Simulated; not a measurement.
# Ni4Se8, r2SCAN: a self-consistent calculation at fixed positions

Program: an electronic-structure code (development build), plane waves with its own PAW datasets. The cell is a known structure type with other elements put in, then strained and with its atoms displaced. It was generated, and needn't be a real material.

## Input

Lengths are in Å, energies in eV and positions fractional. Keys for the starting density, mixing and convergence are left out.

```yaml
crystal:
  lattice:
    - [5.638409, 0.040393, -0.115611]
    - [0.040958, 5.857261, -0.019811]
    - [-0.155024, -0.026198, 7.745103]
  atoms:
    - { symbol: Ni, position: [0.993848, 0.984729, 0.96025] }
    - { symbol: Ni, position: [0.529473, 0.971738, 0.509883] }
    - { symbol: Ni, position: [0.479893, 0.493808, 0.978856] }
    - { symbol: Ni, position: [0.000355, 0.544813, 0.480605] }
    - { symbol: Se, position: [0.436986, 0.403974, 0.430358] }
    - { symbol: Se, position: [0.131863, 0.605969, 0.926474] }
    - { symbol: Se, position: [0.884572, 0.117493, 0.574555] }
    - { symbol: Se, position: [0.641796, 0.866562, 0.089852] }
    - { symbol: Se, position: [0.631027, 0.61961, 0.642489] }
    - { symbol: Se, position: [0.911369, 0.397927, 0.063451] }
    - { symbol: Se, position: [0.160862, 0.889337, 0.3851] }
    - { symbol: Se, position: [0.408877, 0.134026, 0.918903] }
kpoints:
  mp_grid: { grid: [3, 3, 3], shift: [0.0, 0.0, 0.5] }
magnetization:
  spin_polarized: false
scf:
  occupations: { method: fermi_dirac, width: 0.0407 }
  lower_state_search: "off"
hamiltonian:
  pseudopotentials: { kind: paw }
  xc: r2scan
basis:
  ecutwfc: 500
```

## Result

- Free energy: -67205.7193 eV per cell, -5600.4766 eV per atom (its zero depends on the PAW datasets)
- Energy extrapolated to zero smearing: -67205.7095 eV per cell
- Valence electrons: 200
- k-points at the start of the run: 14
- Spin: not polarised

Electrons near each atom are the smooth valence density's integral over a sphere (radii in Å: Ni 1.38, Se 1.40). The spheres may overlap, only waves up to 11 Å⁻¹ are summed, and the values aren't ionic charges.

| Atom | Electrons |
|---|---|
| Ni 1 | 17.50 |
| Ni 2 | 17.73 |
| Ni 3 | 18.03 |
| Ni 4 | 17.33 |
| Se 5 | 14.98 |
| Se 6 | 15.63 |
| Se 7 | 15.00 |
| Se 8 | 15.01 |
| Se 9 | 15.07 |
| Se 10 | 15.29 |
| Se 11 | 15.00 |
| Se 12 | 15.12 |

Long-wave Fourier components of the smooth valence density, as its integral over the cell times exp(-iG·r), in electrons:

| h k l | d, Å | Re | Im |
|---|---|---|---|
| 0 0 1 | 7.740 | 4.81 | 7.82 |
| 0 1 0 | 5.857 | -3.86 | 9.87 |
| 1 0 0 | 5.635 | -3.33 | 4.20 |
| 0 1 -1 | 4.685 | -8.14 | -2.25 |
| 0 1 1 | 4.656 | -2.42 | -5.44 |
| 1 0 -1 | 4.646 | 8.88 | -0.53 |
| 1 0 1 | 4.470 | -1.32 | -9.33 |
| 1 1 0 | 4.089 | 1.38 | 7.78 |
| 1 -1 0 | 4.032 | 1.10 | 1.33 |
| 0 0 2 | 3.870 | 99.2 | 13.0 |
| 1 1 -1 | 3.667 | 6.85 | 1.76 |
| 1 -1 -1 | 3.613 | 19.5 | -7.19 |
| 1 1 1 | 3.566 | 6.99 | 8.49 |
| 1 -1 1 | 3.541 | 14.0 | 12.4 |

This state isn't known to be the ground state.
